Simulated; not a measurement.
# PtHgN3O6, PBE with spin-orbit coupling: a self-consistent calculation at fixed positions

Program: an electronic-structure code (development build), plane waves with its own PAW datasets. The cell is a known structure type with other elements put in, then strained and with its atoms displaced. It was generated, and needn't be a real material.

## Input

Lengths are in Å, energies in eV and positions fractional. Keys for the starting density, mixing and convergence are left out.

```yaml
crystal:
  lattice:
    - [5.118421, 0.03513, 0.023148]
    - [0.03513, 5.287369, -0.051054]
    - [0.023148, -0.051054, 5.155202]
  atoms:
    - { symbol: Pt, position: [0.999863, 0.998543, 0.994133] }
    - { symbol: Hg, position: [0.502111, 0.503685, 0.503308] }
    - { symbol: "N", position: [0.001959, 0.495714, 0.500062] }
    - { symbol: "N", position: [0.500631, 0.999445, 0.498443] }
    - { symbol: "N", position: [0.492105, 0.504931, 0.002088] }
    - { symbol: O, position: [0.000283, 0.240669, 0.501906] }
    - { symbol: O, position: [0.991405, 0.755891, 0.503166] }
    - { symbol: O, position: [0.499165, 0.9973, 0.239074] }
    - { symbol: O, position: [0.502982, 0.000215, 0.762545] }
    - { symbol: O, position: [0.231623, 0.505145, 0.997621] }
    - { symbol: O, position: [0.755343, 0.49707, 0.999117] }
kpoints:
  mp_grid: { grid: [4, 4, 4], shift: [0.0, 0.0, 0.0] }
magnetization:
  noncollinear: true
  spin_orbit: true
scf:
  occupations: { method: fermi_dirac }
hamiltonian:
  pseudopotentials: { kind: paw_fr }
  xc: pbe
basis:
  ecutwfc: 420
```

## Result

- Free energy: -30940.1368 eV per cell, -2812.7397 eV per atom (its zero depends on the PAW datasets)
- Energy extrapolated to zero smearing: -30939.9747 eV per cell
- Valence electrons: 89
- k-points at the start of the run: 36
- Spin: spinor wavefunctions, with every site's spin moment under 0.01 μB

Electrons near each atom are the smooth valence density's integral over a sphere (radii in Å: Pt 1.40, Hg 1.40, N 1.02, O 0.95). The spheres may overlap, only waves up to 11 Å⁻¹ are summed, and the values aren't ionic charges.

| Atom | Electrons |
|---|---|
| Pt 1 | 16.41 |
| Hg 2 | 18.55 |
| N 3 | 5.28 |
| N 4 | 5.33 |
| N 5 | 5.38 |
| O 6 | 5.61 |
| O 7 | 5.57 |
| O 8 | 5.63 |
| O 9 | 5.59 |
| O 10 | 5.64 |
| O 11 | 5.62 |

Long-wave Fourier components of the smooth valence density, as its integral over the cell times exp(-iG·r), in electrons:

| h k l | d, Å | Re | Im |
|---|---|---|---|
| 0 1 0 | 5.286 | -5.48 | 0.73 |
| 0 0 1 | 5.154 | -5.21 | 1.07 |
| 1 0 0 | 5.118 | -5.12 | 0.37 |
| 0 1 -1 | 3.727 | 14.3 | -0.07 |
| 1 1 0 | 3.702 | 13.8 | -0.39 |
| 0 1 1 | 3.655 | 14.2 | 0.15 |
| 1 -1 0 | 3.652 | 13.7 | 0.61 |
| 1 0 1 | 3.648 | 13.8 | -0.10 |
| 1 0 -1 | 3.615 | 13.9 | -0.93 |
| 1 1 -1 | 3.017 | 6.61 | -0.04 |
| 1 -1 1 | 3.009 | 5.39 | 0.50 |
| 1 1 1 | 2.997 | 6.08 | 1.25 |
| 1 -1 -1 | 2.952 | 5.33 | -0.80 |
| 0 2 0 | 2.643 | 36.5 | -0.52 |

A later search on this cell and these settings reached a state 8.2 meV per atom lower, so the state above isn't the ground state.
